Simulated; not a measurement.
# CuZr2Sb3, PBE: a self-consistent calculation at fixed positions

Program: an electronic-structure code (development build), plane waves with its own PAW datasets. The cell is strained, with displaced atoms. It was generated, and needn't be a real material.

## Input

Lengths are in Å, energies in eV and positions fractional. Keys for the starting density, mixing and convergence are left out.

```yaml
crystal:
  lattice:
    - [4.008231, -0.052767, -0.017359]
    - [-0.052767, 4.067744, -0.073176]
    - [-0.038314, -0.161512, 8.348302]
  atoms:
    - { symbol: Cu, position: [0.955491, 0.973263, 0.044276] }
    - { symbol: Zr, position: [0.998832, 0.503287, 0.703071] }
    - { symbol: Zr, position: [0.511258, 0.078306, 0.253426] }
    - { symbol: Sb, position: [0.517649, 0.505142, 0.020154] }
    - { symbol: Sb, position: [0.996738, 0.528491, 0.370079] }
    - { symbol: Sb, position: [0.538526, 0.064855, 0.630714] }
kpoints:
  mp_grid: { grid: [5, 5, 2], shift: [0.0, 0.0, 0.0] }
magnetization:
  spin_polarized: false
scf:
  occupations: { method: fermi_dirac, width: 0.0573 }
  lower_state_search: "off"
hamiltonian:
  pseudopotentials: { kind: paw }
  xc: pbe
basis:
  ecutwfc: 420
```

## Result

- Free energy: -34447.2873 eV per cell, -5741.2145 eV per atom (its zero depends on the PAW datasets)
- Energy extrapolated to zero smearing: -34447.2704 eV per cell
- Valence electrons: 88
- k-points at the start of the run: 26
- Spin: not polarised

Electrons near each atom are the smooth valence density's integral over a sphere (radii in Å: Cu 1.40, Zr 1.40, Sb 1.40). The spheres may overlap, only waves up to 11 Å⁻¹ are summed, and the values aren't ionic charges.

| Atom | Electrons |
|---|---|
| Cu 1 | 18.53 |
| Zr 2 | 10.07 |
| Zr 3 | 10.20 |
| Sb 4 | 13.25 |
| Sb 5 | 13.27 |
| Sb 6 | 13.31 |

Long-wave Fourier components of the smooth valence density, as its integral over the cell times exp(-iG·r), in electrons:

| h k l | d, Å | Re | Im |
|---|---|---|---|
| 0 0 1 | 8.344 | 9.02 | -7.22 |
| 0 0 2 | 4.172 | 8.49 | -15.6 |
| 0 1 0 | 4.064 | 3.45 | -2.94 |
| 1 0 0 | 4.007 | 5.02 | 9.16 |
| 0 1 -1 | 3.709 | 5.75 | 6.39 |
| 1 0 -1 | 3.626 | 2.04 | 7.10 |
| 0 1 1 | 3.601 | 8.76 | 2.52 |
| 1 0 1 | 3.599 | 2.34 | -0.21 |
| 0 1 -2 | 2.967 | 6.81 | 23.8 |
| 1 0 -2 | 2.904 | 0.17 | -4.80 |
| 1 -1 0 | 2.892 | -4.92 | -4.67 |
| 1 0 2 | 2.876 | 8.70 | 12.0 |
| 0 1 2 | 2.858 | -0.15 | -13.2 |
| 1 1 0 | 2.817 | -3.91 | 14.3 |

This state isn't known to be the ground state.
